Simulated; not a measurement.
# IrS, PBE +U: a self-consistent calculation at fixed positions

Program: an electronic-structure code (development build), plane waves with its own PAW datasets. The cell is a known structure type with other elements put in, then strained and with its atoms displaced. It was generated, and needn't be a real material.

## Input

Lengths are in Å, energies in eV and positions fractional. Keys for the starting density, mixing and convergence are left out.

```yaml
crystal:
  lattice:
    - [-0.017147, 2.630158, 2.588332]
    - [2.58518, 0.001337, 2.569849]
    - [2.556944, 2.583438, 0.029572]
  atoms:
    - { symbol: Ir, position: [0.959166, 0.027751, 0.030811] }
    - { symbol: S, position: [0.519383, 0.429883, 0.544285] }
kpoints:
  mp_grid: { grid: [6, 6, 6], shift: [0.0, 0.0, 0.0] }
magnetization:
  spin_polarized: true
scf:
  occupations: { method: gaussian, width: 0.2311 }
hamiltonian:
  pseudopotentials: { kind: paw }
  xc: pbe
  hubbard:
    projectors: all-electron-ortho-atomic
    sites: [{ species: Ir, l: d, u: 1.59, j: 0.76 }]
    double_counting: amf
basis:
  ecutwfc: 420
```

## Result

- Free energy: -12836.4800 eV per cell, -6418.2400 eV per atom (its zero depends on the PAW datasets)
- Energy extrapolated to zero smearing: -12836.4596 eV per cell
- Valence electrons: 23
- k-points at the start of the run: 112
- Spin: collinear, with every site's spin moment under 0.01 μB

Electrons near each atom are the smooth valence density's integral over a sphere (radii in Å: Ir 1.40, S 1.32). The spheres may overlap, only waves up to 11 Å⁻¹ are summed, and the values aren't ionic charges.

| Atom | Electrons |
|---|---|
| Ir 1 | 15.84 |
| S 2 | 5.45 |

Eigenvalues of the Hubbard occupation matrices (spin up; spin down):

- Ir 1 5d: 0.60 0.60 0.92 0.93 0.94; 0.60 0.60 0.92 0.93 0.94

Long-wave Fourier components of the smooth valence density, as its integral over the cell times exp(-iG·r), in electrons:

| h k l | d, Å | Re | Im |
|---|---|---|---|
| 1 0 0 | 3.014 | 7.12 | 2.90 |
| 1 1 1 | 2.988 | 7.34 | -1.23 |
| 0 1 0 | 2.986 | 7.44 | -2.86 |
| 0 0 1 | 2.943 | 7.23 | -1.20 |
| 1 0 1 | 2.606 | 10.2 | -0.17 |
| 0 1 1 | 2.579 | 9.67 | -2.77 |
| 1 1 0 | 2.564 | 10.0 | 1.24 |
| 1 -1 0 | 1.849 | 4.88 | 1.81 |
| 2 1 1 | 1.845 | 5.36 | 0.67 |
| 1 2 1 | 1.823 | 4.97 | -1.15 |
| 1 1 2 | 1.817 | 5.00 | -1.54 |
| 1 0 -1 | 1.814 | 4.71 | 2.14 |
| 0 1 -1 | 1.811 | 5.02 | 0.36 |
| 2 0 1 | 1.583 | 3.13 | 1.07 |

This state isn't known to be the ground state.
